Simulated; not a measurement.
# Ga9Ni3Tm3, a composed functional: a self-consistent calculation at fixed positions

Program: an electronic-structure code (development build), plane waves with its own PAW datasets. The cell is a known structure type with other elements put in, at an estimated volume. It was generated, and needn't be a real material.

## Input

Lengths are in Å, energies in eV and positions fractional. Keys for the starting density, mixing and convergence are left out.

```yaml
crystal:
  lattice:
    - [6.218138, 0.0, 0.0]
    - [0.0, 6.218138, 0.0]
    - [0.0, 0.0, 6.218138]
  atoms:
    - { symbol: Ga, position: [0.5, 0.5, 0.5] }
    - { symbol: Ga, position: [0.2113, 0.2113, 0.2113] }
    - { symbol: Ga, position: [0.7887, 0.2113, 0.2113] }
    - { symbol: Ga, position: [0.7887, 0.7887, 0.2113] }
    - { symbol: Ga, position: [0.2113, 0.7887, 0.2113] }
    - { symbol: Ga, position: [0.2113, 0.7887, 0.7887] }
    - { symbol: Ga, position: [0.7887, 0.7887, 0.7887] }
    - { symbol: Ga, position: [0.7887, 0.2113, 0.7887] }
    - { symbol: Ga, position: [0.2113, 0.2113, 0.7887] }
    - { symbol: Ni, position: [0.5, 0.0, 0.0] }
    - { symbol: Ni, position: [0.0, 0.5, 0.0] }
    - { symbol: Ni, position: [0.0, 0.0, 0.5] }
    - { symbol: Tm, position: [0.0, 0.5, 0.5] }
    - { symbol: Tm, position: [0.5, 0.0, 0.5] }
    - { symbol: Tm, position: [0.5, 0.5, 0.0] }
kpoints:
  mp_grid: { grid: [3, 3, 3], shift: [0.0, 0.0, 0.0] }
magnetization:
  spin_polarized: false
scf:
  occupations: { method: gaussian, width: 0.08 }
  lower_state_search: "off"
hamiltonian:
  pseudopotentials: { kind: paw }
  xc: { exchange: rpbe, correlation: none }
basis:
  ecutwfc: 420
```

## Result

- Free energy: -89591.6039 eV per cell, -5972.7736 eV per atom (its zero depends on the PAW datasets)
- Energy extrapolated to zero smearing: -89591.5275 eV per cell
- Valence electrons: 240
- k-points at the start of the run: 4
- Spin: not polarised

Electrons near each atom are the smooth valence density's integral over a sphere (radii in Å: Ga 1.40, Ni 1.38, Tm 1.40). The spheres may overlap, only waves up to 11 Å⁻¹ are summed, and the values aren't ionic charges.

| Atom | Electrons |
|---|---|
| Ga 1 | 12.06 |
| Ga 2 | 12.34 |
| Ga 3 | 12.34 |
| Ga 4 | 12.34 |
| Ga 5 | 12.34 |
| Ga 6 | 12.34 |
| Ga 7 | 12.34 |
| Ga 8 | 12.34 |
| Ga 9 | 12.34 |
| Ni 10 | 17.92 |
| Ni 11 | 17.92 |
| Ni 12 | 17.92 |
| Tm 13 | 21.10 |
| Tm 14 | 21.10 |
| Tm 15 | 21.10 |

Long-wave Fourier components of the smooth valence density, as its integral over the cell times exp(-iG·r), in electrons:

| h k l | d, Å | Re | Im |
|---|---|---|---|
| 0 0 1 | 6.218 | 6.93 | 0.00 |
| 0 1 0 | 6.218 | 6.93 | 0.00 |
| 1 0 0 | 6.218 | 6.93 | 0.00 |
| 0 1 1 | 4.397 | -18.8 | 0.00 |
| 0 1 -1 | 4.397 | -18.8 | 0.00 |
| 1 0 1 | 4.397 | -18.8 | 0.00 |
| 1 0 -1 | 4.397 | -18.8 | 0.00 |
| 1 1 0 | 4.397 | -18.8 | 0.00 |
| 1 -1 0 | 4.397 | -18.8 | 0.00 |
| 1 1 1 | 3.590 | -1.09 | 0.00 |
| 1 1 -1 | 3.590 | -1.09 | 0.00 |
| 1 -1 1 | 3.590 | -1.09 | 0.00 |
| 1 -1 -1 | 3.590 | -1.09 | 0.00 |
| 0 0 2 | 3.109 | 33.5 | 0.00 |

This state isn't known to be the ground state.
